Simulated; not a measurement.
# O8S2Cd2, PBE: a self-consistent calculation at fixed positions

Program: an electronic-structure code (development build), plane waves with its own PAW datasets. The cell is strained, with displaced atoms. It was generated, and needn't be a real material.

## Input

Lengths are in Å, energies in eV and positions fractional. Keys for the starting density, mixing and convergence are left out.

```yaml
crystal:
  lattice:
    - [4.78806, -0.003139, 0.02351]
    - [-0.003153, 4.765048, -0.001519]
    - [0.032815, -0.002111, 6.539053]
  atoms:
    - { symbol: O, position: [0.367382, 0.678974, 0.004086] }
    - { symbol: O, position: [0.638725, 0.16319, 0.495279] }
    - { symbol: S, position: [0.665771, 0.736758, 0.997853] }
    - { symbol: S, position: [0.333541, 0.225987, 0.503773] }
    - { symbol: O, position: [0.705818, 0.047687, 0.997116] }
    - { symbol: O, position: [0.295671, 0.532952, 0.502174] }
    - { symbol: Cd, position: [0.145654, 0.249514, 0.004951] }
    - { symbol: Cd, position: [0.853345, 0.748829, 0.502402] }
    - { symbol: O, position: [0.806973, 0.600953, 0.175769] }
    - { symbol: O, position: [0.802054, 0.597688, 0.818135] }
    - { symbol: O, position: [0.193244, 0.102043, 0.681808] }
    - { symbol: O, position: [0.193827, 0.098711, 0.319136] }
kpoints:
  mp_grid: { grid: [4, 4, 3], shift: [0.0, 0.0, 0.0] }
magnetization:
  spin_polarized: false
scf:
  occupations: { method: fermi_dirac }
  lower_state_search: "off"
hamiltonian:
  pseudopotentials: { kind: paw }
  xc: pbe
basis:
  ecutwfc: 420
```

## Result

- Free energy: -22848.6364 eV per cell, -1904.0530 eV per atom (its zero depends on the PAW datasets)
- Energy extrapolated to zero smearing: -22848.6364 eV per cell
- Valence electrons: 100
- k-points at the start of the run: 26
- Spin: not polarised

Electrons near each atom are the smooth valence density's integral over a sphere (radii in Å: O 0.95, S 1.32, Cd 1.40). The spheres may overlap, only waves up to 11 Å⁻¹ are summed, and the values aren't ionic charges.

| Atom | Electrons |
|---|---|
| O 1 | 5.96 |
| O 2 | 5.92 |
| S 3 | 10.04 |
| S 4 | 10.04 |
| O 5 | 5.90 |
| O 6 | 5.93 |
| Cd 7 | 18.53 |
| Cd 8 | 18.54 |
| O 9 | 5.92 |
| O 10 | 5.93 |
| O 11 | 5.97 |
| O 12 | 5.91 |

Long-wave Fourier components of the smooth valence density, as the integral over the cell of the density times exp(-iG·r), in electrons:

| h k l | d, Å | Re | Im |
|---|---|---|---|
| 0 0 1 | 6.539 | 0.15 | -0.16 |
| 1 0 0 | 4.788 | 13.5 | 0.26 |
| 0 1 0 | 4.765 | 0.48 | -0.25 |
| 1 0 1 | 3.881 | -0.70 | -8.82 |
| 0 1 -1 | 3.852 | -2.01 | -12.7 |
| 0 1 1 | 3.850 | -3.14 | -13.1 |
| 1 0 -1 | 3.845 | 0.63 | -8.50 |
| 1 -1 0 | 3.380 | 29.1 | -2.54 |
| 1 1 0 | 3.375 | -29.5 | -3.21 |
| 0 0 2 | 3.269 | 40.0 | -1.47 |
| 1 -1 1 | 3.011 | -1.52 | 21.4 |
| 1 1 1 | 3.007 | -1.19 | -22.0 |
| 1 -1 -1 | 2.993 | -2.18 | 21.0 |
| 1 1 -1 | 2.991 | -0.74 | -21.9 |

This state isn't known to be the ground state.
